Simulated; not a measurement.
# Ga2H2Ge2Ca2OsF6K, a composed functional: a self-consistent calculation at fixed positions

Program: an electronic-structure code (development build), plane waves with its own PAW datasets. The cell is a stack of two films. It was generated, and needn't be a real material.

## Input

Lengths are in Å, energies in eV and positions fractional. Keys for the starting density, mixing and convergence are left out.

```yaml
crystal:
  lattice:
    - [4.782942, 0.032967, 0.026747]
    - [-0.274098, 4.538935, 0.028278]
    - [0.068546, 0.082641, 12.350024]
  atoms:
    - { symbol: Ga, position: [0.650988, 0.516502, 0.192979] }
    - { symbol: Ga, position: [0.654342, 0.963119, 0.475266] }
    - { symbol: H, position: [0.026934, 0.426874, 0.197864] }
    - { symbol: H, position: [0.012783, 0.988501, 0.465689] }
    - { symbol: Ge, position: [0.554057, 0.914976, 0.14079] }
    - { symbol: Ge, position: [0.497299, 0.42635, 0.39369] }
    - { symbol: Ca, position: [0.108219, 0.439129, 0.040377] }
    - { symbol: Ca, position: [0.115311, 5.2e-05, 0.283394] }
    - { symbol: Os, position: [0.009166, 0.849045, 0.802494] }
    - { symbol: F, position: [0.164022, 0.580935, 0.728899] }
    - { symbol: F, position: [0.82072, 0.951553, 0.714512] }
    - { symbol: F, position: [0.696467, 0.543264, 0.84969] }
    - { symbol: F, position: [0.865185, 0.121511, 0.915514] }
    - { symbol: F, position: [0.245201, 0.734589, 0.952064] }
    - { symbol: F, position: [0.366459, 0.039088, 0.761327] }
    - { symbol: K, position: [0.665529, 0.398222, 0.59227] }
kpoints:
  mp_grid: { grid: [4, 4, 2], shift: [0.5, 0.5, 0.5] }
magnetization:
  spin_polarized: false
scf:
  occupations: { method: methfessel_paxton, width: 0.1693 }
  lower_state_search: "off"
hamiltonian:
  pseudopotentials: { kind: paw }
  xc: { exchange: r2scan, correlation: pbe }
basis:
  ecutwfc: 500
```

## Result

- Free energy: -37648.2813 eV per cell, -2353.0176 eV per atom (its zero depends on the PAW datasets)
- Energy extrapolated to zero smearing: -37648.2758 eV per cell
- Valence electrons: 143
- k-points at the start of the run: 16
- Spin: not polarised

Electrons near each atom are the smooth valence density's integral over a sphere (radii in Å: Ga 1.40, H 0.66, Ge 1.40, Ca 1.40, Os 1.40, F 0.96, K 1.40). The spheres may overlap, only waves up to 11 Å⁻¹ are summed, and the values aren't ionic charges.

| Atom | Electrons |
|---|---|
| Ga 1 | 12.47 |
| Ga 2 | 12.14 |
| H 3 | 0.70 |
| H 4 | 0.65 |
| Ge 5 | 13.27 |
| Ge 6 | 13.00 |
| Ca 7 | 9.01 |
| Ca 8 | 8.45 |
| Os 9 | 17.16 |
| F 10 | 6.90 |
| F 11 | 7.27 |
| F 12 | 6.71 |
| F 13 | 6.75 |
| F 14 | 6.84 |
| F 15 | 6.78 |
| K 16 | 8.04 |

Long-wave Fourier components of the smooth valence density, as its integral over the cell times exp(-iG·r), in electrons:

| h k l | d, Å | Re | Im |
|---|---|---|---|
| 0 0 1 | 12.349 | 8.98 | 5.19 |
| 0 0 2 | 6.174 | -17.4 | 8.89 |
| 1 0 0 | 4.776 | -9.83 | 16.9 |
| 0 1 0 | 4.540 | 5.95 | 14.0 |
| 1 0 1 | 4.472 | 20.8 | 15.3 |
| 1 0 -1 | 4.437 | 14.5 | -36.6 |
| 0 1 1 | 4.280 | -11.7 | 21.0 |
| 0 1 -1 | 4.243 | 6.87 | 2.13 |
| 0 0 3 | 4.116 | -22.2 | -18.1 |
| 1 0 2 | 3.800 | -2.67 | 13.6 |
| 1 0 -2 | 3.756 | -16.4 | -5.34 |
| 0 1 2 | 3.681 | -5.42 | -8.10 |
| 0 1 -2 | 3.635 | -6.90 | -14.1 |
| 1 -1 0 | 3.382 | 5.46 | -3.59 |

This state isn't known to be the ground state.
